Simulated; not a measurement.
# NiAg2O2, r2SCAN: a self-consistent calculation at fixed positions

Program: an electronic-structure code (development build), plane waves with its own PAW datasets. The cell matches entry 1509683 of the Crystallography Open Database, at 1.028 times its volume per atom.

## Input

Lengths are in Å, energies in eV and positions fractional. Keys for the starting density, mixing and convergence are left out.

```yaml
crystal:
  lattice:
    - [1.47314785, 0.850523, 8.0844041]
    - [-1.47314785, 0.850523, 8.0844041]
    - [0.0, -1.70104599, 8.0844041]
  atoms:
    - { symbol: Ni, position: [0.0, 0.0, 0.0] }
    - { symbol: Ag, position: [0.21395, 0.21395, 0.21395] }
    - { symbol: Ag, position: [0.78605, 0.78605, 0.78605] }
    - { symbol: O, position: [0.37589, 0.37589, 0.37589] }
    - { symbol: O, position: [0.62411, 0.62411, 0.62411] }
kpoints:
  mp_grid: { grid: [7, 7, 7], shift: [0.0, 0.0, 0.0] }
magnetization:
  spin_polarized: false
scf:
  occupations: { method: fermi_dirac }
  lower_state_search: "off"
hamiltonian:
  pseudopotentials: { kind: paw }
  xc: r2scan
basis:
  ecutwfc: 500
```

## Result

- Free energy: -22187.8649 eV per cell, -4437.5730 eV per atom (its zero depends on the PAW datasets)
- Energy extrapolated to zero smearing: -22187.8124 eV per cell
- Valence electrons: 68
- k-points at the start of the run: 44
- Spin: not polarised

Electrons near each atom are the smooth valence density's integral over a sphere (radii in Å: Ni 1.38, Ag 1.40, O 0.95). The spheres may overlap, only waves up to 11 Å⁻¹ are summed, and the values aren't ionic charges.

| Atom | Electrons |
|---|---|
| Ni 1 | 18.15 |
| Ag 2 | 18.01 |
| Ag 3 | 18.01 |
| O 4 | 5.61 |
| O 5 | 5.61 |

Long-wave Fourier components of the smooth valence density, as its integral over the cell times exp(-iG·r), in electrons:

| h k l | d, Å | Re | Im |
|---|---|---|---|
| 1 1 1 | 8.084 | 2.74 | 0.00 |
| 2 2 2 | 4.042 | 8.57 | 0.00 |
| 3 3 3 | 2.695 | 27.3 | 0.00 |
| 0 1 0 | 2.538 | 11.7 | 0.00 |
| 1 0 0 | 2.538 | 11.7 | 0.00 |
| 0 0 1 | 2.538 | 11.7 | 0.00 |
| 0 1 1 | 2.497 | -7.18 | 0.00 |
| 1 0 1 | 2.497 | -7.18 | 0.00 |
| 1 1 0 | 2.497 | -7.18 | 0.00 |
| 1 1 2 | 2.352 | 17.1 | 0.00 |
| 1 2 1 | 2.352 | 17.1 | 0.00 |
| 2 1 1 | 2.352 | 17.1 | 0.00 |
| 1 2 2 | 2.258 | 34.3 | 0.00 |
| 2 1 2 | 2.258 | 34.3 | 0.00 |

This state isn't known to be the ground state.
